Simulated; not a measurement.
# Ge2Hf2O8, a composed functional: a self-consistent calculation at fixed positions

Program: an electronic-structure code (development build), plane waves with its own PAW datasets. The cell is strained, with displaced atoms. It was generated, and needn't be a real material.

## Input

Lengths are in Å, energies in eV and positions fractional. Keys for the starting density, mixing and convergence are left out.

```yaml
crystal:
  lattice:
    - [0.03456, 4.809574, -0.000916]
    - [4.940469, 0.03456, 0.09835]
    - [2.381346, 2.423056, -5.140883]
  atoms:
    - { symbol: Ge, position: [0.908489, 0.989286, 0.027245] }
    - { symbol: Ge, position: [0.748205, 0.207703, 0.56388] }
    - { symbol: Hf, position: [0.518052, 0.500882, 0.002205] }
    - { symbol: Hf, position: [0.243976, 0.735959, 0.493187] }
    - { symbol: O, position: [0.302565, 0.342413, 0.811714] }
    - { symbol: O, position: [0.116608, 0.149465, 0.351061] }
    - { symbol: O, position: [0.893613, 0.789945, 0.854884] }
    - { symbol: O, position: [0.581757, 0.481797, 0.349072] }
    - { symbol: O, position: [0.485862, 0.864438, 0.660094] }
    - { symbol: O, position: [0.607916, 0.064223, 0.194165] }
    - { symbol: O, position: [0.860515, 0.457454, 0.663234] }
    - { symbol: O, position: [0.133264, 0.779893, 0.167542] }
kpoints:
  mp_grid: { grid: [4, 4, 4], shift: [0.5, 0.5, 0.0] }
magnetization:
  spin_polarized: false
scf:
  occupations: { method: fermi_dirac }
  lower_state_search: "off"
hamiltonian:
  pseudopotentials: { kind: paw }
  xc: { exchange: rpw86, correlation: pbe }
basis:
  ecutwfc: 420
```

## Result

- Free energy: -44829.2040 eV per cell, -3735.7670 eV per atom (its zero depends on the PAW datasets)
- Energy extrapolated to zero smearing: -44829.2040 eV per cell
- Valence electrons: 128
- k-points at the start of the run: 32
- Spin: not polarised

Electrons near each atom are the smooth valence density's integral over a sphere (radii in Å: Ge 1.40, Hf 1.40, O 0.95). The spheres may overlap, only waves up to 11 Å⁻¹ are summed, and the values aren't ionic charges.

| Atom | Electrons |
|---|---|
| Ge 1 | 15.44 |
| Ge 2 | 14.18 |
| Hf 3 | 24.19 |
| Hf 4 | 24.49 |
| O 5 | 5.69 |
| O 6 | 5.80 |
| O 7 | 5.93 |
| O 8 | 5.77 |
| O 9 | 5.79 |
| O 10 | 6.07 |
| O 11 | 5.95 |
| O 12 | 5.81 |

Long-wave Fourier components of the smooth valence density, as the integral over the cell of the density times exp(-iG·r), in electrons:

| h k l | d, Å | Re | Im |
|---|---|---|---|
| 0 0 1 | 5.186 | -1.51 | 1.22 |
| 0 1 0 | 4.529 | -8.16 | 12.5 |
| 0 1 1 | 4.390 | -5.08 | -12.3 |
| 1 0 1 | 4.364 | -14.6 | 16.8 |
| 1 0 0 | 4.362 | -11.3 | -1.04 |
| 1 1 1 | 3.470 | -0.90 | 2.29 |
| 1 -1 0 | 3.421 | 1.19 | 0.75 |
| 1 1 0 | 2.922 | 46.5 | 8.25 |
| 1 -1 1 | 2.894 | 47.0 | -5.86 |
| 0 1 -1 | 2.887 | -6.67 | 2.14 |
| 1 1 2 | 2.848 | 49.7 | -1.30 |
| 1 -1 -1 | 2.819 | 51.8 | 1.20 |
| 1 0 2 | 2.808 | 5.74 | -2.10 |
| 1 0 -1 | 2.806 | -1.37 | 13.3 |

This state isn't known to be the ground state.
